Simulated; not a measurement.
# Cu3Ge2S8, a composed functional: a self-consistent calculation at fixed positions

Program: an electronic-structure code (development build), plane waves with its own PAW datasets. The cell is a known structure type with other elements put in, at an estimated volume. It was generated, and needn't be a real material.

## Input

Lengths are in Å, energies in eV and positions fractional. Keys for the starting density, mixing and convergence are left out.

```yaml
crystal:
  lattice:
    - [5.915477, 0.0, 0.0]
    - [2.356973, 5.998038, 0.0]
    - [0.394887, 2.29831, 7.166646]
  atoms:
    - { symbol: Cu, position: [0.0, 0.0, 0.0] }
    - { symbol: Cu, position: [0.29117, 0.24661, 0.30896] }
    - { symbol: Cu, position: [0.70883, 0.75339, 0.69104] }
    - { symbol: Ge, position: [0.34286, 0.35759, 0.74501] }
    - { symbol: Ge, position: [0.65714, 0.64241, 0.25499] }
    - { symbol: S, position: [0.8464, 0.3443, 0.3389] }
    - { symbol: S, position: [0.1536, 0.6557, 0.6611] }
    - { symbol: S, position: [0.3324, 0.6515, 0.1695] }
    - { symbol: S, position: [0.6676, 0.3485, 0.8305] }
    - { symbol: S, position: [0.2303, 0.2274, 0.0049] }
    - { symbol: S, position: [0.7697, 0.7726, 0.9951] }
    - { symbol: S, position: [0.3786, 0.1498, 0.6334] }
    - { symbol: S, position: [0.6214, 0.8502, 0.3666] }
kpoints:
  mp_grid: { grid: [4, 3, 3], shift: [0.0, 0.0, 0.0] }
magnetization:
  spin_polarized: false
scf:
  occupations: { method: fermi_dirac }
  lower_state_search: "off"
hamiltonian:
  pseudopotentials: { kind: paw }
  xc:
    exchange: { pbe: { weight: 1.0, kappa: 1.212, mu: 0.1343 } }
    correlation: { pbe: { weight: 1.0, beta: 0.0363 } }
basis:
  ecutwfc: 420
```

## Result

- Free energy: -35428.3867 eV per cell, -2725.2605 eV per atom (its zero depends on the PAW datasets)
- Energy extrapolated to zero smearing: -35428.2172 eV per cell
- Valence electrons: 133
- k-points at the start of the run: 19
- Spin: not polarised

Electrons near each atom are the smooth valence density's integral over a sphere (radii in Å: Cu 1.40, Ge 1.40, S 1.32). The spheres may overlap, only waves up to 11 Å⁻¹ are summed, and the values aren't ionic charges.

| Atom | Electrons |
|---|---|
| Cu 1 | 18.41 |
| Cu 2 | 18.37 |
| Cu 3 | 18.37 |
| Ge 4 | 15.52 |
| Ge 5 | 15.52 |
| S 6 | 5.93 |
| S 7 | 5.93 |
| S 8 | 5.46 |
| S 9 | 5.46 |
| S 10 | 5.46 |
| S 11 | 5.46 |
| S 12 | 6.11 |
| S 13 | 6.11 |

Long-wave Fourier components of the smooth valence density, as its integral over the cell times exp(-iG·r), in electrons:

| h k l | d, Å | Re | Im |
|---|---|---|---|
| 0 0 1 | 7.167 | 7.04 | 0.00 |
| 0 1 0 | 5.712 | -1.25 | 0.00 |
| 1 0 0 | 5.494 | -9.88 | 0.00 |
| 0 1 1 | 5.330 | 7.32 | 0.00 |
| 1 1 0 | 4.978 | -28.4 | 0.00 |
| 1 1 1 | 4.553 | 6.70 | 0.00 |
| 1 0 -1 | 4.506 | 27.7 | 0.00 |
| 1 0 1 | 4.228 | 12.9 | 0.00 |
| 0 1 -1 | 3.921 | 22.8 | 0.00 |
| 1 1 -1 | 3.742 | 46.4 | 0.00 |
| 0 0 2 | 3.583 | -28.9 | 0.00 |
| 0 1 2 | 3.565 | 55.8 | 0.00 |
| 1 -1 0 | 3.386 | 62.7 | 0.00 |
| 1 -1 -1 | 3.363 | 11.8 | 0.00 |

This state isn't known to be the ground state.
